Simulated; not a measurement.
# Sr2F2Zn2P2, r2SCAN: a self-consistent calculation at fixed positions

Program: an electronic-structure code (development build), plane waves with its own PAW datasets. The cell is strained, with displaced atoms. It was generated, and needn't be a real material.

## Input

Lengths are in Å, energies in eV and positions fractional. Keys for the starting density, mixing and convergence are left out.

```yaml
crystal:
  lattice:
    - [4.004434, -0.098329, 0.009055]
    - [-0.098329, 4.15845, -0.002509]
    - [0.02024, -0.005609, 9.012042]
  atoms:
    - { symbol: Sr, position: [0.249752, 0.23751, 0.367038] }
    - { symbol: Sr, position: [0.690368, 0.783605, 0.661454] }
    - { symbol: F, position: [0.267918, 0.734601, 0.508319] }
    - { symbol: F, position: [0.716937, 0.268387, 0.475394] }
    - { symbol: Zn, position: [0.295525, 0.776483, 0.029254] }
    - { symbol: Zn, position: [0.758385, 0.187381, 0.997283] }
    - { symbol: P, position: [0.692333, 0.685784, 0.188005] }
    - { symbol: P, position: [0.190118, 0.208747, 0.84652] }
kpoints:
  mp_grid: { grid: [5, 4, 2], shift: [0.0, 0.5, 0.0] }
magnetization:
  spin_polarized: false
scf:
  occupations: { method: fermi_dirac }
  lower_state_search: "off"
hamiltonian:
  pseudopotentials: { kind: paw }
  xc: r2scan
basis:
  ecutwfc: 500
```

## Result

- Free energy: -16908.8250 eV per cell, -2113.6031 eV per atom (its zero depends on the PAW datasets)
- Energy extrapolated to zero smearing: -16908.8249 eV per cell
- Valence electrons: 68
- k-points at the start of the run: 20
- Spin: not polarised

Electrons near each atom are the smooth valence density's integral over a sphere (radii in Å: Sr 1.40, F 0.96, Zn 1.40, P 1.39). The spheres may overlap, only waves up to 11 Å⁻¹ are summed, and the values aren't ionic charges.

| Atom | Electrons |
|---|---|
| Sr 1 | 8.19 |
| Sr 2 | 8.07 |
| F 3 | 6.79 |
| F 4 | 6.80 |
| Zn 5 | 11.42 |
| Zn 6 | 11.42 |
| P 7 | 4.57 |
| P 8 | 4.62 |

Long-wave Fourier components of the smooth valence density, as its integral over the cell times exp(-iG·r), in electrons:

| h k l | d, Å | Re | Im |
|---|---|---|---|
| 0 0 1 | 9.012 | 2.68 | -2.15 |
| 0 0 2 | 4.506 | 24.5 | -0.47 |
| 0 1 0 | 4.155 | 5.45 | 0.34 |
| 1 0 0 | 4.001 | -6.40 | -0.18 |
| 0 1 -1 | 3.775 | 9.50 | -1.46 |
| 0 1 1 | 3.772 | 1.40 | 2.89 |
| 1 0 1 | 3.663 | -3.82 | 1.86 |
| 1 0 -1 | 3.651 | 6.04 | 0.69 |
| 0 1 -2 | 3.056 | -14.2 | -1.92 |
| 0 1 2 | 3.053 | 20.7 | -2.01 |
| 0 0 3 | 3.004 | 10.1 | -6.79 |
| 1 0 2 | 2.998 | 3.32 | 1.78 |
| 1 0 -2 | 2.985 | -8.34 | -4.64 |
| 1 -1 0 | 2.954 | -14.5 | 6.36 |

This state isn't known to be the ground state.
